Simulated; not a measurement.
# O6W2, a composed functional: a self-consistent calculation at fixed positions

Program: an electronic-structure code (development build), plane waves with its own PAW datasets. The cell is strained, with displaced atoms. It was generated, and needn't be a real material.

## Input

Lengths are in Å, energies in eV and positions fractional. Keys for the starting density, mixing and convergence are left out.

```yaml
crystal:
  lattice:
    - [5.59192019, 0.01250166, -0.01218286]
    - [0.01250166, 5.60434423, -0.01806973]
    - [-0.00820885, -0.01217545, 3.75585703]
  atoms:
    - { symbol: O, position: [0.26443071, 0.23805376, 0.45893925] }
    - { symbol: O, position: [0.75202035, 0.75964693, 0.52844392] }
    - { symbol: W, position: [0.24054207, 0.26352248, 0.90599497], spin: 1.0 }
    - { symbol: W, position: [0.76366798, 0.73933468, 0.08648653], spin: 1.0 }
    - { symbol: O, position: [0.99962399, 0.00305884, 0.02628546] }
    - { symbol: O, position: [0.48610682, 0.01597151, 0.98465417] }
    - { symbol: O, position: [0.52036099, 0.51834196, 0.98717393] }
    - { symbol: O, position: [0.97479705, 0.49686906, 0.97410754] }
kpoints:
  mp_grid: { grid: [3, 3, 5], shift: [0.0, 0.0, 0.5] }
magnetization:
  spin_polarized: true
scf:
  occupations: { method: fermi_dirac }
hamiltonian:
  pseudopotentials: { kind: paw }
  xc: { exchange: { slater: 0.37, pbe: 0.63 }, correlation: lda }
basis:
  ecutwfc: 420
```

## Result

- Free energy: -24097.3004 eV per cell, -3012.1625 eV per atom (its zero depends on the PAW datasets)
- Energy extrapolated to zero smearing: -24097.2988 eV per cell
- Valence electrons: 64
- k-points at the start of the run: 23
- Spin: collinear, with every site's spin moment under 0.01 μB

Electrons near each atom are the smooth valence density's integral over a sphere (radii in Å: O 0.95, W 1.40). The spheres may overlap, only waves up to 11 Å⁻¹ are summed, and the values aren't ionic charges.

| Atom | Electrons |
|---|---|
| O 1 | 5.90 |
| O 2 | 5.95 |
| W 3 | 13.20 |
| W 4 | 13.70 |
| O 5 | 5.67 |
| O 6 | 5.61 |
| O 7 | 5.71 |
| O 8 | 5.80 |

Long-wave Fourier components of the smooth valence density, as its integral over the cell times exp(-iG·r), in electrons:

| h k l | d, Å | Re | Im |
|---|---|---|---|
| 0 1 0 | 5.604 | -0.81 | -0.10 |
| 1 0 0 | 5.592 | 1.09 | 1.15 |
| 1 1 0 | 3.967 | -28.2 | -1.35 |
| 1 -1 0 | 3.950 | 28.0 | -2.37 |
| 0 0 1 | 3.756 | 24.8 | 0.83 |
| 0 1 -1 | 3.129 | -7.58 | 1.54 |
| 1 0 -1 | 3.124 | -4.69 | 1.79 |
| 1 0 1 | 3.112 | 7.04 | 0.17 |
| 0 1 1 | 3.111 | 4.41 | -1.52 |
| 0 2 0 | 2.802 | -4.55 | -1.80 |
| 2 0 0 | 2.796 | -4.74 | 2.26 |
| 1 1 -1 | 2.738 | -2.69 | -0.53 |
| 1 -1 1 | 2.724 | 1.54 | -2.47 |
| 1 -1 -1 | 2.720 | 3.54 | 0.52 |

This state isn't known to be the ground state.
